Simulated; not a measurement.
# Rh6B2Tb2, a composed functional: a self-consistent calculation at fixed positions

Program: an electronic-structure code (development build), plane waves with its own PAW datasets. The cell is a slab in vacuum. It was generated, and needn't be a real material.

## Input

Lengths are in Å, energies in eV and positions fractional. Keys for the starting density, mixing and convergence are left out.

```yaml
crystal:
  lattice:
    - [5.977868, 0.0, 0.0]
    - [-2.995553, -5.138419, 0.0]
    - [0.0, 0.0, 20.69640771]
  atoms:
    - { symbol: Rh, position: [0.612789, 0.44417, 0.41069929], spin: 1.0 }
    - { symbol: Rh, position: [0.907469, 0.116422, 0.52690467], spin: 1.0 }
    - { symbol: Rh, position: [0.093159, 0.437025, 0.42266376], spin: 1.0 }
    - { symbol: Rh, position: [0.438008, 0.111551, 0.54380156], spin: 1.0 }
    - { symbol: Rh, position: [0.550118, 0.937211, 0.41142319], spin: 1.0 }
    - { symbol: Rh, position: [0.897021, 0.62883, 0.53623453], spin: 1.0 }
    - { symbol: B, position: [0.74929, 0.232324, 0.47535774] }
    - { symbol: B, position: [0.044134, 0.934356, 0.58930071] }
    - { symbol: Tb, position: [0.048726, 0.92832, 0.41902129], spin: 6.0 }
    - { symbol: Tb, position: [0.398221, 0.590836, 0.52987544], spin: 6.0 }
kpoints:
  mp_grid: { grid: [4, 4, 1], shift: [0.5, 0.0, 0.0] }
magnetization:
  spin_polarized: true
scf:
  occupations: { method: fermi_dirac }
hamiltonian:
  pseudopotentials: { kind: paw }
  xc: { exchange: slater, correlation: pbe }
efield:
  axis: 3
  dipole_correction: true
basis:
  ecutwfc: 420
```

## Result

- Free energy: -56973.6391 eV per cell, -5697.3639 eV per atom (its zero depends on the PAW datasets)
- Energy extrapolated to zero smearing: -56973.2882 eV per cell
- Valence electrons: 146
- k-points at the start of the run: 8
- Spin: collinear
- Total spin moment of the cell: about 12.9 μB

Electrons near each atom are the smooth valence density's integral over a sphere (radii in Å: Rh 1.40, B 1.15, Tb 1.40). The spheres may overlap, only waves up to 11 Å⁻¹ are summed, and the values aren't ionic charges. The spin moments are the program's own, from other spheres that don't overlap.

| Atom | Electrons | Spin moment, μB |
|---|---|---|
| Rh 1 | 16.05 | 0.15 |
| Rh 2 | 16.69 | 0.05 |
| Rh 3 | 16.23 | 0.11 |
| Rh 4 | 16.16 | 0.10 |
| Rh 5 | 16.15 | 0.09 |
| Rh 6 | 16.34 | 0.06 |
| B 7 | 3.67 | 0.00 |
| B 8 | 2.77 | -0.01 |
| Tb 9 | 16.78 | 5.97 |
| Tb 10 | 16.76 | 5.97 |

Long-wave Fourier components of the smooth valence density, as its integral over the cell times exp(-iG·r), in electrons:

| h k l | d, Å | Re | Im |
|---|---|---|---|
| 0 0 1 | 20.696 | -133 | -19.0 |
| 0 0 2 | 10.348 | 97.4 | 28.7 |
| 0 0 3 | 6.899 | -51.7 | -24.1 |
| 0 0 4 | 5.174 | 8.72 | 6.01 |
| 1 -1 0 | 5.170 | -0.37 | -1.67 |
| 1 0 0 | 5.164 | 2.06 | 4.83 |
| 0 1 0 | 5.138 | 1.44 | 0.26 |
| 1 -1 1 | 5.016 | 1.58 | 1.58 |
| 1 -1 -1 | 5.016 | -0.88 | -0.38 |
| 1 0 1 | 5.011 | -0.54 | -4.08 |
| 1 0 -1 | 5.011 | -4.35 | -4.41 |
| 0 1 1 | 4.987 | -0.50 | 0.88 |
| 0 1 -1 | 4.987 | -1.31 | -0.82 |
| 1 -1 2 | 4.625 | -2.62 | 0.60 |

This state isn't known to be the ground state. An open f shell has many self-consistent states, and a run often ends in a higher one.
